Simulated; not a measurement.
# B2Ir2La, r2SCAN: a self-consistent calculation at fixed positions

Program: an electronic-structure code (development build), plane waves with its own PAW datasets. The cell is a known structure type with other elements put in, then strained and with its atoms displaced. It was generated, and needn't be a real material.

## Input

Lengths are in Å, energies in eV and positions fractional. Keys for the starting density, mixing and convergence are left out.

```yaml
crystal:
  lattice:
    - [0.018265, 3.906931, 0.052447]
    - [3.825339, 0.018265, 0.034053]
    - [1.879645, 1.897669, -4.742769]
  atoms:
    - { symbol: B, position: [0.343196, 0.300789, 0.265273] }
    - { symbol: B, position: [0.593878, 0.665869, 0.728866] }
    - { symbol: Ir, position: [0.783038, 0.278339, 0.43254] }
    - { symbol: Ir, position: [0.282699, 0.728447, 0.538693] }
    - { symbol: La, position: [0.987015, 0.03123, 0.014176] }
kpoints:
  mp_grid: { grid: [5, 5, 4], shift: [0.0, 0.0, 0.5] }
magnetization:
  spin_polarized: false
scf:
  occupations: { method: cold, width: 0.0836 }
  lower_state_search: "off"
hamiltonian:
  pseudopotentials: { kind: paw }
  xc: r2scan
basis:
  ecutwfc: 500
```

## Result

- Free energy: -30476.1405 eV per cell, -6095.2281 eV per atom (its zero depends on the PAW datasets)
- Energy extrapolated to zero smearing: -30476.1409 eV per cell
- Valence electrons: 51
- k-points at the start of the run: 50
- Spin: not polarised

Electrons near each atom are the smooth valence density's integral over a sphere (radii in Å: B 1.15, Ir 1.40, La 1.40). The spheres may overlap, only waves up to 11 Å⁻¹ are summed, and the values aren't ionic charges.

| Atom | Electrons |
|---|---|
| B 1 | 3.06 |
| B 2 | 3.23 |
| Ir 3 | 16.50 |
| Ir 4 | 16.60 |
| La 5 | 8.49 |

Long-wave Fourier components of the smooth valence density, as its integral over the cell times exp(-iG·r), in electrons:

| h k l | d, Å | Re | Im |
|---|---|---|---|
| 0 0 1 | 4.784 | -19.0 | -3.01 |
| 1 0 0 | 3.651 | 3.00 | -0.06 |
| 1 0 1 | 3.583 | 10.8 | -1.41 |
| 0 1 0 | 3.573 | 0.06 | -1.13 |
| 0 1 1 | 3.530 | -2.08 | -2.15 |
| 1 1 1 | 2.745 | -12.2 | 2.61 |
| 1 -1 0 | 2.720 | -12.1 | 4.47 |
| 1 0 -1 | 2.504 | -0.93 | 2.30 |
| 0 1 -1 | 2.471 | 11.9 | -0.98 |
| 1 0 2 | 2.438 | -5.69 | 0.43 |
| 0 1 2 | 2.429 | 11.0 | 0.42 |
| 1 1 0 | 2.414 | 16.8 | -3.99 |
| 0 0 2 | 2.392 | 12.3 | 1.62 |
| 1 -1 -1 | 2.371 | 16.9 | -3.22 |

This state isn't known to be the ground state.
